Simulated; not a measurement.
# W2Al2Te2C2, a composed functional: a self-consistent calculation at fixed positions

Program: an electronic-structure code (development build), plane waves with its own PAW datasets. The cell is a known structure type with other elements put in, at an estimated volume. It was generated, and needn't be a real material.

## Input

Lengths are in Å, energies in eV and positions fractional. Keys for the starting density, mixing and convergence are left out.

```yaml
crystal:
  lattice:
    - [1.8381206, 3.18371154, 0.0]
    - [-1.8381206, 3.18371154, 0.0]
    - [0.0, -2.12247469, 11.32077057]
  atoms:
    - { symbol: W, position: [0.0, 0.0, 0.0] }
    - { symbol: W, position: [0.5, 0.5, 0.5] }
    - { symbol: Al, position: [0.73919, 0.73919, 0.21757] }
    - { symbol: Al, position: [0.26081, 0.26081, 0.78243] }
    - { symbol: Te, position: [0.19972, 0.19972, 0.59916] }
    - { symbol: Te, position: [0.80028, 0.80028, 0.40084] }
    - { symbol: C, position: [0.61816, 0.61816, 0.85448] }
    - { symbol: C, position: [0.38184, 0.38184, 0.14552] }
kpoints:
  mp_grid: { grid: [6, 6, 2], shift: [0.0, 0.0, 0.0] }
magnetization:
  spin_polarized: false
scf:
  occupations: { method: gaussian, width: 0.2996 }
  lower_state_search: "off"
hamiltonian:
  pseudopotentials: { kind: paw }
  xc: { exchange: { rpbe: 0.22, b88: 0.78 }, correlation: lyp }
basis:
  ecutwfc: 420
```

## Result

- Free energy: -36363.3611 eV per cell, -4545.4201 eV per atom (its zero depends on the PAW datasets)
- Energy extrapolated to zero smearing: -36363.2458 eV per cell
- Valence electrons: 74
- k-points at the start of the run: 26
- Spin: not polarised

Electrons near each atom are the smooth valence density's integral over a sphere (radii in Å: W 1.40, Al 1.40, Te 1.40, C 1.06). The spheres may overlap, only waves up to 11 Å⁻¹ are summed, and the values aren't ionic charges.

| Atom | Electrons |
|---|---|
| W 1 | 11.79 |
| W 2 | 13.85 |
| Al 3 | 2.64 |
| Al 4 | 2.64 |
| Te 5 | 15.18 |
| Te 6 | 15.18 |
| C 7 | 3.51 |
| C 8 | 3.51 |

Long-wave Fourier components of the smooth valence density, as its integral over the cell times exp(-iG·r), in electrons:

| h k l | d, Å | Re | Im |
|---|---|---|---|
| 0 0 1 | 11.321 | -19.1 | 0.00 |
| 0 0 2 | 5.660 | 26.3 | 0.00 |
| 0 0 3 | 3.774 | -0.27 | 0.00 |
| 1 0 0 | 3.170 | 1.84 | 0.00 |
| 0 1 0 | 3.170 | 1.84 | 0.00 |
| 1 1 -1 | 3.170 | 1.84 | 0.00 |
| 1 0 -1 | 3.129 | -1.01 | 0.00 |
| 0 1 -1 | 3.129 | -1.01 | 0.00 |
| 1 1 0 | 3.129 | -1.01 | 0.00 |
| 1 0 1 | 2.981 | 16.7 | 0.00 |
| 1 1 -2 | 2.981 | 16.7 | 0.00 |
| 0 1 1 | 2.981 | 16.7 | 0.00 |
| 1 0 -2 | 2.883 | 21.7 | 0.00 |
| 0 1 -2 | 2.883 | 21.7 | 0.00 |

This state isn't known to be the ground state.
